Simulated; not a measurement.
# Ir4O4, PBE: a self-consistent calculation at fixed positions

Program: an electronic-structure code (development build), plane waves with its own PAW datasets. The cell is a known structure type with other elements put in, at an estimated volume. It was generated, and needn't be a real material.

## Input

Lengths are in Å, energies in eV and positions fractional. Keys for the starting density, mixing and convergence are left out.

```yaml
crystal:
  lattice:
    - [5.747233, 0.0, 0.0]
    - [0.0, 4.798095, 0.0]
    - [0.0, 0.0, 3.060863]
  atoms:
    - { symbol: Ir, position: [0.1136, 0.25, 0.2456] }
    - { symbol: Ir, position: [0.3864, 0.75, 0.7456] }
    - { symbol: Ir, position: [0.6136, 0.25, 0.2544] }
    - { symbol: Ir, position: [0.8864, 0.75, 0.7544] }
    - { symbol: O, position: [0.3592, 0.25, 0.5955] }
    - { symbol: O, position: [0.1408, 0.75, 0.0955] }
    - { symbol: O, position: [0.8592, 0.25, 0.9045] }
    - { symbol: O, position: [0.6408, 0.75, 0.4045] }
kpoints:
  mp_grid: { grid: [3, 4, 6], shift: [0.0, 0.0, 0.5] }
magnetization:
  spin_polarized: false
scf:
  occupations: { method: fermi_dirac }
  lower_state_search: "off"
hamiltonian:
  pseudopotentials: { kind: paw }
  xc: pbe
basis:
  ecutwfc: 420
```

## Result

- Free energy: -49989.7221 eV per cell, -6248.7153 eV per atom (its zero depends on the PAW datasets)
- Energy extrapolated to zero smearing: -49989.5745 eV per cell
- Valence electrons: 92
- k-points at the start of the run: 18
- Spin: not polarised

Electrons near each atom are the smooth valence density's integral over a sphere (radii in Å: Ir 1.40, O 0.95). The spheres may overlap, only waves up to 11 Å⁻¹ are summed, and the values aren't ionic charges.

| Atom | Electrons |
|---|---|
| Ir 1 | 16.82 |
| Ir 2 | 16.82 |
| Ir 3 | 16.82 |
| Ir 4 | 16.82 |
| O 5 | 6.00 |
| O 6 | 6.00 |
| O 7 | 6.00 |
| O 8 | 6.00 |

Long-wave Fourier components of the smooth valence density, as its integral over the cell times exp(-iG·r), in electrons:

| h k l | d, Å | Re | Im |
|---|---|---|---|
| 2 0 0 | 2.874 | 2.18 | 0.00 |
| 1 0 1 | 2.702 | 8.94 | 0.00 |
| 1 0 -1 | 2.702 | 8.94 | 0.00 |
| 0 1 1 | 2.580 | -24.8 | 0.00 |
| 0 1 -1 | 2.580 | 24.8 | 0.00 |
| 2 1 0 | 2.465 | -16.9 | 0.00 |
| 2 -1 0 | 2.465 | 16.9 | 0.00 |
| 0 2 0 | 2.399 | -45.2 | 0.00 |
| 1 1 1 | 2.354 | 8.49 | 0.00 |
| 1 1 -1 | 2.354 | 8.49 | 0.00 |
| 1 -1 1 | 2.354 | -8.49 | 0.00 |
| 1 -1 -1 | 2.354 | -8.49 | 0.00 |
| 2 0 1 | 2.095 | -31.9 | 0.00 |
| 2 0 -1 | 2.095 | 31.9 | 0.00 |

This state isn't known to be the ground state.
